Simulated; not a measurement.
# Ba2CuBrO2, PBE: a self-consistent calculation at fixed positions

Program: an electronic-structure code (development build), plane waves with its own PAW datasets. The cell is strained, with displaced atoms. It was generated, and needn't be a real material.

## Input

Lengths are in Å, energies in eV and positions fractional. Keys for the starting density, mixing and convergence are left out.

```yaml
crystal:
  lattice:
    - [4.302512, -0.016263, -0.043051]
    - [-2.16534, 3.749613, -0.019026]
    - [-2.254559, 1.148038, 9.974534]
  atoms:
    - { symbol: Ba, position: [0.720012, 0.250631, 0.231876] }
    - { symbol: Ba, position: [0.229733, 0.768202, 0.750937] }
    - { symbol: Cu, position: [0.490478, 0.49098, 0.500941] }
    - { symbol: Br, position: [0.9967, 0.973587, 0.997211] }
    - { symbol: O, position: [0.401074, 0.545576, 0.294267] }
    - { symbol: O, position: [0.558817, 0.393264, 0.676307] }
kpoints:
  mp_grid: { grid: [5, 5, 2], shift: [0.0, 0.5, 0.0] }
magnetization:
  spin_polarized: false
scf:
  occupations: { method: fermi_dirac }
  lower_state_search: "off"
hamiltonian:
  pseudopotentials: { kind: paw }
  xc: pbe
basis:
  ecutwfc: 420
```

## Result

- Free energy: -22449.2869 eV per cell, -3741.5478 eV per atom (its zero depends on the PAW datasets)
- Energy extrapolated to zero smearing: -22449.2869 eV per cell
- Valence electrons: 58
- k-points at the start of the run: 26
- Spin: not polarised

Electrons near each atom are the smooth valence density's integral over a sphere (radii in Å: Ba 1.40, Cu 1.40, Br 1.40, O 0.95). The spheres may overlap, only waves up to 11 Å⁻¹ are summed, and the values aren't ionic charges.

| Atom | Electrons |
|---|---|
| Ba 1 | 7.43 |
| Ba 2 | 7.42 |
| Cu 3 | 18.85 |
| Br 4 | 6.12 |
| O 5 | 5.59 |
| O 6 | 5.69 |

Long-wave Fourier components of the smooth valence density, as its integral over the cell times exp(-iG·r), in electrons:

| h k l | d, Å | Re | Im |
|---|---|---|---|
| 0 0 1 | 9.963 | -15.2 | -0.17 |
| 0 0 2 | 4.982 | 1.34 | -2.90 |
| 0 1 0 | 3.722 | -20.3 | -2.00 |
| 1 -1 -1 | 3.716 | -22.5 | 0.66 |
| 1 0 0 | 3.676 | -21.0 | -2.04 |
| 1 0 -1 | 3.631 | 18.0 | 0.32 |
| 1 -1 0 | 3.624 | 16.1 | -2.87 |
| 0 1 1 | 3.610 | 17.5 | 3.67 |
| 0 1 -1 | 3.374 | 26.0 | 0.43 |
| 1 -1 -2 | 3.355 | 28.2 | 0.11 |
| 0 0 3 | 3.321 | -4.82 | 2.64 |
| 1 0 1 | 3.291 | 25.2 | 2.39 |
| 1 0 -2 | 3.197 | -9.18 | -1.35 |
| 1 -1 1 | 3.163 | -6.59 | -0.31 |

This state isn't known to be the ground state.
